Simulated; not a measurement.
# SmRb2Cd2Se6, r2SCAN: a self-consistent calculation at fixed positions

Program: an electronic-structure code (development build), plane waves with its own PAW datasets. The cell is a crystal's, with a point defect. It was generated, and needn't be a real material.

## Input

Lengths are in Å, energies in eV and positions fractional. Keys for the starting density, mixing and convergence are left out.

```yaml
crystal:
  lattice:
    - [4.239004, -0.008171, 0.004676]
    - [2.134496, -7.802009, 0.168478]
    - [-0.012182, 0.23587, -10.941209]
  atoms:
    - { symbol: Sm, position: [0.946112, 0.021326, 0.486562] }
    - { symbol: Rb, position: [0.750305, 0.505696, 0.750912] }
    - { symbol: Rb, position: [0.251557, 0.481473, 0.260643] }
    - { symbol: Cd, position: [0.464983, 0.061273, 0.747374] }
    - { symbol: Cd, position: [0.537159, 0.916235, 0.269482] }
    - { symbol: Se, position: [0.373065, 0.213761, 0.956259] }
    - { symbol: Se, position: [0.625582, 0.768835, 0.442915] }
    - { symbol: Se, position: [0.654548, 0.751269, 0.05605] }
    - { symbol: Se, position: [0.386255, 0.233758, 0.545652] }
    - { symbol: Se, position: [0.046692, 0.870183, 0.746388] }
    - { symbol: Se, position: [0.926189, 0.102312, 0.249784] }
kpoints:
  mp_grid: { grid: [5, 3, 2], shift: [0.0, 0.0, 0.5] }
magnetization:
  spin_polarized: false
scf:
  occupations: { method: methfessel_paxton, width: 0.0903 }
  lower_state_search: standard
hamiltonian:
  pseudopotentials: { kind: paw }
  xc: r2scan
basis:
  ecutwfc: 500
```

## Result

- Free energy: -64222.6566 eV per cell, -5838.4233 eV per atom (its zero depends on the PAW datasets)
- Energy extrapolated to zero smearing: -64222.6528 eV per cell
- Valence electrons: 170
- k-points at the start of the run: 15
- Spin: not polarised

Electrons near each atom are the smooth valence density's integral over a sphere (radii in Å: Sm 1.40, Rb 1.40, Cd 1.40, Se 1.40). The spheres may overlap, only waves up to 11 Å⁻¹ are summed, and the values aren't ionic charges.

| Atom | Electrons |
|---|---|
| Sm 1 | 13.80 |
| Rb 2 | 7.44 |
| Rb 3 | 7.45 |
| Cd 4 | 18.87 |
| Cd 5 | 19.09 |
| Se 6 | 14.76 |
| Se 7 | 15.28 |
| Se 8 | 14.74 |
| Se 9 | 15.18 |
| Se 10 | 15.01 |
| Se 11 | 15.12 |

Long-wave Fourier components of the smooth valence density, as its integral over the cell times exp(-iG·r), in electrons:

| h k l | d, Å | Re | Im |
|---|---|---|---|
| 0 0 1 | 10.934 | -18.3 | -3.30 |
| 0 1 0 | 7.793 | 61.3 | 2.16 |
| 0 1 -1 | 6.478 | -28.3 | 1.94 |
| 0 1 1 | 6.221 | -1.74 | 0.01 |
| 0 0 2 | 5.467 | -17.9 | 5.96 |
| 0 1 -2 | 4.568 | -18.5 | -12.2 |
| 0 1 2 | 4.388 | -22.3 | -1.26 |
| 1 1 0 | 4.094 | -38.1 | 4.82 |
| 1 0 0 | 4.087 | -31.6 | 8.03 |
| 0 2 0 | 3.896 | -5.93 | -3.75 |
| 1 1 -1 | 3.851 | 3.51 | -2.54 |
| 1 0 1 | 3.840 | 11.5 | -2.49 |
| 1 1 1 | 3.818 | -24.1 | -4.51 |
| 1 0 -1 | 3.816 | -22.7 | -3.10 |

This state isn't known to be the ground state.
